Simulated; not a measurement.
# BiPtY, revPBE: a self-consistent calculation at fixed positions

Program: an electronic-structure code (development build), plane waves with its own PAW datasets. The cell is a known structure type with other elements put in, then strained and with its atoms displaced. It was generated, and needn't be a real material.

## Input

Lengths are in Å, energies in eV and positions fractional. Keys for the starting density, mixing and convergence are left out.

```yaml
crystal:
  lattice:
    - [-0.021446, 3.412406, 3.38966]
    - [3.358515, 0.005804, 3.36241]
    - [3.368009, 3.39465, -0.00369]
  atoms:
    - { symbol: Bi, position: [0.984291, 0.011379, 0.991741] }
    - { symbol: Pt, position: [0.258282, 0.228663, 0.271049] }
    - { symbol: "Y", position: [0.477997, 0.505412, 0.503627] }
kpoints:
  mp_grid: { grid: [5, 5, 5], shift: [0.5, 0.5, 0.5] }
magnetization:
  spin_polarized: false
scf:
  occupations: { method: fermi_dirac }
  lower_state_search: "off"
hamiltonian:
  pseudopotentials: { kind: paw }
  xc: revpbe
basis:
  ecutwfc: 420
```

## Result

- Free energy: -28796.9767 eV per cell, -9598.9922 eV per atom (its zero depends on the PAW datasets)
- Energy extrapolated to zero smearing: -28796.9734 eV per cell
- Valence electrons: 44
- k-points at the start of the run: 63
- Spin: not polarised

Electrons near each atom are the smooth valence density's integral over a sphere (radii in Å: Bi 1.40, Pt 1.40, Y 1.40). The spheres may overlap, only waves up to 11 Å⁻¹ are summed, and the values aren't ionic charges.

| Atom | Electrons |
|---|---|
| Bi 1 | 12.93 |
| Pt 2 | 17.07 |
| Y 3 | 8.90 |

Long-wave Fourier components of the smooth valence density, as the integral over the cell of the density times exp(-iG·r), in electrons:

| h k l | d, Å | Re | Im |
|---|---|---|---|
| 1 0 0 | 3.933 | 2.56 | -13.3 |
| 0 0 1 | 3.906 | 1.47 | -12.5 |
| 1 1 1 | 3.900 | 3.92 | 13.5 |
| 0 1 0 | 3.891 | 5.01 | -13.6 |
| 1 0 1 | 3.401 | 2.89 | 4.26 |
| 1 1 0 | 3.378 | 2.78 | -0.13 |
| 0 1 1 | 3.374 | 2.76 | -0.54 |
| 2 1 1 | 2.405 | 18.0 | 1.02 |
| 1 -1 0 | 2.399 | 17.9 | 0.09 |
| 1 0 -1 | 2.398 | 18.2 | 1.58 |
| 1 1 2 | 2.391 | 17.9 | -0.55 |
| 0 1 -1 | 2.388 | 17.7 | 1.46 |
| 1 2 1 | 2.376 | 17.9 | 0.92 |
| 2 0 1 | 2.055 | 3.12 | 6.73 |

This state isn't known to be the ground state.
